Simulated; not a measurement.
# Tl, a composed functional: a self-consistent calculation at fixed positions

Program: an electronic-structure code (development build), plane waves with its own PAW datasets. The system is an isolated atom, molecule or cluster in a periodic box.

## Input

Lengths are in Å, energies in eV and positions fractional. Keys for the starting density, mixing and convergence are left out.

```yaml
crystal:
  lattice:
    - [8.359183, 0.0, 0.0]
    - [0.0, 9.724858, 0.0]
    - [0.0, 0.0, 10.495803]
  atoms:
    - { symbol: Tl, position: [0.801506, 0.67378, 0.307828] }
kpoints:
  mp_grid: { grid: [1, 1, 1], shift: [0.0, 0.0, 0.0] }
magnetization:
  spin_polarized: false
scf:
  occupations: { method: fermi_dirac }
  lower_state_search: "off"
hamiltonian:
  pseudopotentials: { kind: paw }
  xc: { exchange: b88, correlation: pbe }
basis:
  ecutwfc: 420
```

## Result

- Free energy: -11485.1196 eV per cell, -11485.1196 eV per atom (its zero depends on the PAW datasets)
- Energy extrapolated to zero smearing: -11484.9861 eV per cell
- Valence electrons: 13
- k-points at the start of the run: 1
- Spin: not polarised

Electrons near each atom are the smooth valence density's integral over a sphere (radii in Å: Tl 1.40). The spheres may overlap, only waves up to 11 Å⁻¹ are summed, and the values aren't ionic charges.

| Atom | Electrons |
|---|---|
| Tl 1 | 11.15 |

Long-wave Fourier components of the smooth valence density, as its integral over the cell times exp(-iG·r), in electrons:

| h k l | d, Å | Re | Im |
|---|---|---|---|
| 0 0 1 | 10.496 | -4.32 | -11.4 |
| 0 1 0 | 9.725 | -5.55 | 10.7 |
| 1 0 0 | 8.359 | 3.75 | 11.2 |
| 0 1 1 | 7.133 | 11.3 | 1.31 |
| 0 1 -1 | 7.133 | -7.54 | -8.45 |
| 1 0 1 | 6.539 | 8.58 | -7.04 |
| 1 0 -1 | 6.539 | -11.1 | -0.44 |
| 1 1 0 | 6.339 | -10.9 | -1.70 |
| 1 -1 0 | 6.339 | 7.65 | -7.92 |
| 1 1 1 | 5.426 | 2.15 | 10.2 |
| 1 1 -1 | 5.426 | 5.15 | -9.03 |
| 1 -1 1 | 5.426 | -9.56 | -4.10 |
| 1 -1 -1 | 5.426 | 4.42 | 9.42 |
| 0 0 2 | 5.248 | -7.62 | 6.77 |

This state isn't known to be the ground state.
